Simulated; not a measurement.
# Zn2W2O8, a composed functional: a self-consistent calculation at fixed positions

Program: an electronic-structure code (development build), plane waves with its own PAW datasets. The cell is strained, with displaced atoms. It was generated, and needn't be a real material.

## Input

Lengths are in Å, energies in eV and positions fractional. Keys for the starting density, mixing and convergence are left out.

```yaml
crystal:
  lattice:
    - [4.766, -0.021699, -0.070676]
    - [-0.026455, 5.826151, 0.034733]
    - [-0.129437, 0.030167, 4.76852]
  atoms:
    - { symbol: Zn, position: [0.504531, 0.676614, 0.265753] }
    - { symbol: Zn, position: [0.477305, 0.310619, 0.750671] }
    - { symbol: W, position: [0.996082, 0.176886, 0.239347] }
    - { symbol: W, position: [0.005163, 0.817265, 0.759482] }
    - { symbol: O, position: [0.24637, 0.387041, 0.405815] }
    - { symbol: O, position: [0.758227, 0.368299, 0.092099] }
    - { symbol: O, position: [0.756658, 0.626451, 0.61058] }
    - { symbol: O, position: [0.249298, 0.605965, 0.904525] }
    - { symbol: O, position: [0.212954, 0.905923, 0.433433] }
    - { symbol: O, position: [0.783008, 0.889412, 0.056463] }
    - { symbol: O, position: [0.78401, 0.114244, 0.558681] }
    - { symbol: O, position: [0.224771, 0.109389, 0.940625] }
kpoints:
  mp_grid: { grid: [4, 3, 4], shift: [0.5, 0.5, 0.0] }
magnetization:
  spin_polarized: false
scf:
  occupations: { method: fermi_dirac }
  lower_state_search: "off"
hamiltonian:
  pseudopotentials: { kind: paw }
  xc: { exchange: rpw86, correlation: lyp }
basis:
  ecutwfc: 420
```

## Result

- Free energy: -32183.6482 eV per cell, -2681.9707 eV per atom (its zero depends on the PAW datasets)
- Energy extrapolated to zero smearing: -32183.6482 eV per cell
- Valence electrons: 100
- k-points at the start of the run: 24
- Spin: not polarised

Electrons near each atom are the smooth valence density's integral over a sphere (radii in Å: Zn 1.40, W 1.40, O 0.95). The spheres may overlap, only waves up to 11 Å⁻¹ are summed, and the values aren't ionic charges.

| Atom | Electrons |
|---|---|
| Zn 1 | 11.35 |
| Zn 2 | 11.60 |
| W 3 | 13.76 |
| W 4 | 13.63 |
| O 5 | 5.78 |
| O 6 | 5.87 |
| O 7 | 5.83 |
| O 8 | 5.79 |
| O 9 | 5.81 |
| O 10 | 5.85 |
| O 11 | 5.80 |
| O 12 | 5.87 |

Long-wave Fourier components of the smooth valence density, as its integral over the cell times exp(-iG·r), in electrons:

| h k l | d, Å | Re | Im |
|---|---|---|---|
| 0 1 0 | 5.826 | 2.08 | -1.06 |
| 0 0 1 | 4.766 | 0.74 | 0.44 |
| 1 0 0 | 4.762 | 5.38 | -1.31 |
| 0 1 1 | 3.711 | -1.58 | -1.25 |
| 1 -1 0 | 3.703 | 18.8 | 0.44 |
| 1 1 0 | 3.671 | 16.0 | 1.15 |
| 0 1 -1 | 3.667 | 2.49 | -0.49 |
| 1 0 -1 | 3.442 | 0.20 | 0.37 |
| 1 0 1 | 3.300 | 2.73 | 0.04 |
| 1 -1 -1 | 2.983 | -26.8 | -1.11 |
| 1 1 -1 | 2.944 | 26.8 | 3.34 |
| 0 2 0 | 2.913 | -14.6 | -1.42 |
| 1 1 1 | 2.874 | -27.2 | -1.54 |
| 1 -1 1 | 2.869 | 26.0 | -0.02 |

This state isn't known to be the ground state.
